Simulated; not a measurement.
# Cl2N2Hf2, PBE with spin-orbit coupling: a self-consistent calculation at fixed positions

Program: an electronic-structure code (development build), plane waves with its own PAW datasets. The cell is a known structure type with other elements put in, then strained and with its atoms displaced. It was generated, and needn't be a real material.

## Input

Lengths are in Å, energies in eV and positions fractional. Keys for the starting density, mixing and convergence are left out.

```yaml
crystal:
  lattice:
    - [4.031372, -0.013357, 0.005674]
    - [-0.011555, 3.478642, 0.003014]
    - [0.011915, 0.007317, 8.475909]
  atoms:
    - { symbol: Cl, position: [0.235926, 0.255231, 0.338134] }
    - { symbol: Cl, position: [0.714892, 0.749877, 0.656059] }
    - { symbol: "N", position: [0.242072, 0.244088, 0.964796] }
    - { symbol: "N", position: [0.733782, 0.740924, 0.041251] }
    - { symbol: Hf, position: [0.264786, 0.731103, 0.098372] }
    - { symbol: Hf, position: [0.747178, 0.288822, 0.90548] }
kpoints:
  mp_grid: { grid: [5, 5, 2], shift: [0.5, 0.0, 0.0] }
magnetization:
  noncollinear: true
  spin_orbit: true
scf:
  occupations: { method: fermi_dirac, width: 0.0327 }
hamiltonian:
  pseudopotentials: { kind: paw_fr }
  xc: pbe
basis:
  ecutwfc: 420
```

## Result

- Free energy: -34417.1306 eV per cell, -5736.1884 eV per atom (its zero depends on the PAW datasets)
- Energy extrapolated to zero smearing: -34417.1306 eV per cell
- Valence electrons: 76
- k-points at the start of the run: 26
- Spin: spinor wavefunctions, with every site's spin moment under 0.01 μB

Electrons near each atom are the smooth valence density's integral over a sphere (radii in Å: Cl 1.28, N 1.02, Hf 1.40). The spheres may overlap, only waves up to 11 Å⁻¹ are summed, and the values aren't ionic charges.

| Atom | Electrons |
|---|---|
| Cl 1 | 6.21 |
| Cl 2 | 6.19 |
| N 3 | 5.19 |
| N 4 | 5.24 |
| Hf 5 | 24.53 |
| Hf 6 | 24.48 |

Long-wave Fourier components of the smooth valence density, as its integral over the cell times exp(-iG·r), in electrons:

| h k l | d, Å | Re | Im |
|---|---|---|---|
| 0 0 1 | 8.476 | 42.3 | -0.79 |
| 0 0 2 | 4.238 | 18.0 | -0.82 |
| 1 0 0 | 4.031 | -3.10 | -0.05 |
| 1 0 1 | 3.644 | -29.0 | 0.03 |
| 1 0 -1 | 3.636 | 25.7 | 0.33 |
| 0 1 0 | 3.479 | -7.07 | 0.42 |
| 0 1 1 | 3.220 | 10.0 | -1.06 |
| 0 1 -1 | 3.216 | -20.8 | 0.94 |
| 1 0 2 | 2.925 | -23.4 | 3.31 |
| 1 0 -2 | 2.917 | 22.1 | -1.47 |
| 0 0 3 | 2.825 | 3.45 | 0.35 |
| 0 1 2 | 2.691 | 35.8 | -2.24 |
| 0 1 -2 | 2.687 | -40.0 | 1.23 |
| 1 -1 0 | 2.642 | -18.9 | 0.36 |

This state isn't known to be the ground state.
